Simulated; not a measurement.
# Pb2Pt4O8, r2SCAN: a self-consistent calculation at fixed positions

Program: an electronic-structure code (development build), plane waves with its own PAW datasets. The cell is a slab in vacuum. It was generated, and needn't be a real material.

## Input

Lengths are in Å, energies in eV and positions fractional. Keys for the starting density, mixing and convergence are left out.

```yaml
crystal:
  lattice:
    - [5.393879, 0.0, 0.0]
    - [-2.101972, 5.524213, 0.0]
    - [0.0, 0.0, 16.885771]
  atoms:
    - { symbol: Pb, position: [0.066762, 0.970245, 0.079691] }
    - { symbol: Pb, position: [0.688864, 0.374108, 0.181268] }
    - { symbol: Pt, position: [0.23644, 0.914806, 0.304325] }
    - { symbol: Pt, position: [0.363851, 0.679202, 0.128639] }
    - { symbol: Pt, position: [0.733723, 0.930385, 0.315299] }
    - { symbol: Pt, position: [0.195217, 0.396367, 0.29238] }
    - { symbol: O, position: [0.124891, 0.621029, 0.245239] }
    - { symbol: O, position: [0.60229, 0.736908, 0.040909] }
    - { symbol: O, position: [0.800287, 0.204255, 0.304809] }
    - { symbol: O, position: [0.566358, 0.588324, 0.306543] }
    - { symbol: O, position: [0.084022, 0.425871, 0.072191] }
    - { symbol: O, position: [0.625572, 0.902821, 0.183083] }
    - { symbol: O, position: [0.261256, 0.154158, 0.23178] }
    - { symbol: O, position: [0.481538, 0.164461, 0.050083] }
kpoints:
  mp_grid: { grid: [4, 3, 1], shift: [0.0, 0.0, 0.0] }
magnetization:
  spin_polarized: false
scf:
  occupations: { method: fermi_dirac }
  lower_state_search: "off"
hamiltonian:
  pseudopotentials: { kind: paw }
  xc: r2scan
basis:
  ecutwfc: 500
```

## Result

- Free energy: -78512.3576 eV per cell, -5608.0255 eV per atom (its zero depends on the PAW datasets)
- Energy extrapolated to zero smearing: -78512.1879 eV per cell
- Valence electrons: 148
- k-points at the start of the run: 7
- Spin: not polarised

Electrons near each atom are the smooth valence density's integral over a sphere (radii in Å: Pb 1.40, Pt 1.40, O 0.95). The spheres may overlap, only waves up to 11 Å⁻¹ are summed, and the values aren't ionic charges.

| Atom | Electrons |
|---|---|
| Pb 1 | 11.82 |
| Pb 2 | 11.84 |
| Pt 3 | 17.41 |
| Pt 4 | 17.59 |
| Pt 5 | 18.41 |
| Pt 6 | 18.06 |
| O 7 | 5.98 |
| O 8 | 5.49 |
| O 9 | 6.21 |
| O 10 | 5.74 |
| O 11 | 5.52 |
| O 12 | 5.71 |
| O 13 | 5.83 |
| O 14 | 5.42 |

Long-wave Fourier components of the smooth valence density, as the integral over the cell of the density times exp(-iG·r), in electrons:

| h k l | d, Å | Re | Im |
|---|---|---|---|
| 0 0 1 | 16.886 | 28.3 | -116 |
| 0 0 2 | 8.443 | -51.5 | -15.0 |
| 0 0 3 | 5.629 | 27.3 | 9.45 |
| 0 1 0 | 5.524 | 9.25 | 11.0 |
| 0 1 1 | 5.250 | 2.79 | -0.45 |
| 0 1 -1 | 5.250 | -10.7 | 10.8 |
| 1 0 0 | 5.041 | -8.22 | -17.3 |
| 1 0 1 | 4.831 | -20.3 | -0.85 |
| 1 0 -1 | 4.831 | 7.31 | -11.2 |
| 1 -1 0 | 4.634 | -1.24 | 21.1 |
| 0 1 2 | 4.623 | 5.90 | 13.6 |
| 0 1 -2 | 4.623 | -4.20 | -8.69 |
| 1 -1 1 | 4.468 | 16.5 | 2.34 |
| 1 -1 -1 | 4.468 | -18.6 | -4.12 |

This state isn't known to be the ground state.
